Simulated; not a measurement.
# F6KTl2Mo, a composed functional: a self-consistent calculation at fixed positions

Program: an electronic-structure code (development build), plane waves with its own PAW datasets. The cell is strained, with displaced atoms. It was generated, and needn't be a real material.

## Input

Lengths are in Å, energies in eV and positions fractional. Keys for the starting density, mixing and convergence are left out.

```yaml
crystal:
  lattice:
    - [-0.016983, 4.529083, 4.398525]
    - [4.469368, 0.047918, 4.333625]
    - [4.474987, 4.469802, 0.042298]
  atoms:
    - { symbol: F, position: [0.768407, 0.220801, 0.201489] }
    - { symbol: F, position: [0.222976, 0.783455, 0.22585] }
    - { symbol: F, position: [0.177526, 0.748014, 0.825657] }
    - { symbol: F, position: [0.773788, 0.229983, 0.791114] }
    - { symbol: F, position: [0.197383, 0.251944, 0.766845] }
    - { symbol: F, position: [0.775722, 0.747118, 0.251423] }
    - { symbol: K, position: [0.516446, 0.497753, 0.462561] }
    - { symbol: Tl, position: [0.266207, 0.239501, 0.214547] }
    - { symbol: Tl, position: [0.743095, 0.760643, 0.759958] }
    - { symbol: Mo, position: [0.024427, 0.994472, 0.978651] }
kpoints:
  mp_grid: { grid: [2, 2, 2], shift: [0, 0, 0] }
magnetization:
  spin_polarized: false
scf:
  occupations: { method: gaussian, width: 0.2756 }
hamiltonian:
  pseudopotentials: { kind: paw }
  xc:
    exchange: pbe
    correlation: pbe
    exx: { coeff: 0.431, omega: 0.307 }
basis:
  ecutwfc: 420
```

## Result

The hybrid ran on the mesh above. Its free energy and density were then corrected to a 4×4×4 mesh, by adding the change that a PBE run showed between the two meshes.

- Free energy: -34249.7663 eV per cell, -3424.9766 eV per atom (its zero depends on the PAW datasets)
- Valence electrons: 91
- k-points at the start of the run: 8
- Spin: not polarised

Electrons near each atom are the smooth valence density's integral over a sphere (radii in Å: F 0.96, K 1.40, Tl 1.40, Mo 1.40). The spheres may overlap, only waves up to 11 Å⁻¹ are summed, and the values aren't ionic charges.

| Atom | Electrons |
|---|---|
| F 1 | 6.79 |
| F 2 | 6.80 |
| F 3 | 6.84 |
| F 4 | 6.80 |
| F 5 | 6.83 |
| F 6 | 6.78 |
| K 7 | 7.99 |
| Tl 8 | 11.09 |
| Tl 9 | 11.09 |
| Mo 10 | 13.33 |

Long-wave Fourier components of the smooth valence density, as its integral over the cell times exp(-iG·r), in electrons:

| h k l | d, Å | Re | Im |
|---|---|---|---|
| 1 0 0 | 5.173 | 11.1 | 0.13 |
| 1 1 1 | 5.146 | 8.56 | -0.68 |
| 0 0 1 | 5.080 | 14.9 | -0.67 |
| 0 1 0 | 5.071 | 8.22 | 0.28 |
| 0 1 1 | 4.481 | 12.4 | -0.14 |
| 1 0 1 | 4.474 | 11.2 | 1.65 |
| 1 1 0 | 4.344 | 10.3 | 0.54 |
| 1 -1 0 | 3.170 | 17.3 | -2.98 |
| 1 1 2 | 3.162 | 18.2 | 5.19 |
| 2 1 1 | 3.155 | 17.4 | 3.01 |
| 1 0 -1 | 3.127 | 18.5 | -8.53 |
| 1 2 1 | 3.111 | 17.0 | -2.87 |
| 0 1 -1 | 3.080 | 15.7 | -1.90 |
| 2 0 1 | 2.713 | 3.14 | -0.09 |

This state isn't known to be the ground state.
